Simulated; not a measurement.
# Ba4Fe2Mo2O12, PBE +U: a self-consistent calculation at fixed positions

Program: an electronic-structure code (development build), plane waves with its own PAW datasets. The cell matches entry 1533033 of the Crystallography Open Database, at 0.978 times its volume per atom.

## Input

Lengths are in Å, energies in eV and positions fractional. Keys for the starting density, mixing and convergence are left out.

```yaml
crystal:
  lattice:
    - [4.0046697, 4.0046697, 8.00933941]
    - [-4.0046697, 4.0046697, 0.0]
    - [4.0046697, 4.0046697, 0.0]
  atoms:
    - { symbol: Ba, position: [0.25, 0.0, 0.25] }
    - { symbol: Ba, position: [0.75, 0.5, 0.25] }
    - { symbol: Ba, position: [0.25, 0.5, 0.75] }
    - { symbol: Ba, position: [0.75, 0.0, 0.75] }
    - { symbol: Fe, position: [0.0, 0.5, 0.5] }
    - { symbol: Fe, position: [0.5, 0.0, 0.5] }
    - { symbol: Mo, position: [0.0, 0.0, 0.0] }
    - { symbol: Mo, position: [0.5, 0.5, 0.0] }
    - { symbol: O, position: [0.0, 0.7568, 0.2432] }
    - { symbol: O, position: [0.5, 0.2568, 0.2432] }
    - { symbol: O, position: [0.0, 0.2432, 0.2432] }
    - { symbol: O, position: [0.5, 0.7432, 0.2432] }
    - { symbol: O, position: [0.0, 0.2432, 0.7568] }
    - { symbol: O, position: [0.5, 0.7432, 0.7568] }
    - { symbol: O, position: [0.0, 0.7568, 0.7568] }
    - { symbol: O, position: [0.5, 0.2568, 0.7568] }
    - { symbol: O, position: [0.2432, 0.0, 0.7568] }
    - { symbol: O, position: [0.7432, 0.5, 0.7568] }
    - { symbol: O, position: [0.2568, 0.5, 0.2432] }
    - { symbol: O, position: [0.7568, 0.0, 0.2432] }
kpoints:
  mp_grid: { grid: [3, 3, 4], shift: [0.0, 0.0, 0.5] }
magnetization:
  spin_polarized: true
scf:
  occupations: { method: gaussian, width: 0.0465 }
hamiltonian:
  pseudopotentials: { kind: paw }
  xc: pbe
  hubbard:
    projectors: all-electron-ortho-atomic
    sites:
      - { species: Fe, l: d, u_eff: 6.01 }
      - { species: Mo, l: d, u_eff: 0.57 }
basis:
  ecutwfc: 420
```

## Result

- Free energy: -49490.9181 eV per cell, -2474.5459 eV per atom (its zero depends on the PAW datasets)
- Energy extrapolated to zero smearing: -49490.9181 eV per cell
- Valence electrons: 172
- k-points at the start of the run: 18 (the crystal's symmetry wasn't imposed)
- Spin: collinear
- Total spin moment of the cell: about 8.0 μB

Electrons near each atom are the smooth valence density's integral over a sphere (radii in Å: Ba 1.40, Fe 1.40, Mo 1.40, O 0.95). The spheres may overlap, only waves up to 11 Å⁻¹ are summed, and the values aren't ionic charges. The spin moments are the program's own, from other spheres that don't overlap.

| Atom | Electrons | Spin moment, μB |
|---|---|---|
| Ba 1 | 7.43 | 0.00 |
| Ba 2 | 7.43 | 0.00 |
| Ba 3 | 7.43 | 0.00 |
| Ba 4 | 7.43 | 0.00 |
| Fe 5 | 15.74 | 3.44 |
| Fe 6 | 15.74 | 3.44 |
| Mo 7 | 13.54 | 0.02 |
| Mo 8 | 13.54 | 0.02 |
| O 9 | 5.73 | 0.03 |
| O 10 | 5.73 | 0.03 |
| O 11 | 5.73 | 0.03 |
| O 12 | 5.73 | 0.03 |
| O 13 | 5.73 | 0.03 |
| O 14 | 5.73 | 0.03 |
| O 15 | 5.73 | 0.03 |
| O 16 | 5.73 | 0.03 |
| O 17 | 5.73 | 0.03 |
| O 18 | 5.73 | 0.03 |
| O 19 | 5.73 | 0.03 |
| O 20 | 5.73 | 0.03 |

Long-wave Fourier components of the smooth valence density, as its integral over the cell times exp(-iG·r), in electrons:

| h k l | d, Å | Re | Im |
|---|---|---|---|
| 0 0 1 | 4.624 | -3.49 | 0.00 |
| 1 1 0 | 4.624 | -3.52 | 0.00 |
| 1 -1 0 | 4.624 | -3.52 | 0.00 |
| 2 0 1 | 4.624 | -3.54 | 0.00 |
| 2 0 0 | 4.005 | 44.4 | 0.00 |
| 1 1 1 | 4.005 | 44.4 | 0.00 |
| 1 -1 1 | 4.005 | 44.4 | 0.00 |
| 2 1 1 | 3.582 | -0.08 | 0.00 |
| 2 -1 1 | 3.582 | 0.08 | 0.00 |
| 2 1 0 | 3.270 | 0.07 | 0.00 |
| 2 -1 0 | 3.270 | -0.07 | 0.00 |
| 1 1 -1 | 2.832 | 30.9 | 0.00 |
| 1 -1 -1 | 2.832 | 30.9 | 0.00 |
| 3 1 1 | 2.832 | 31.1 | 0.00 |

This state isn't known to be the ground state.
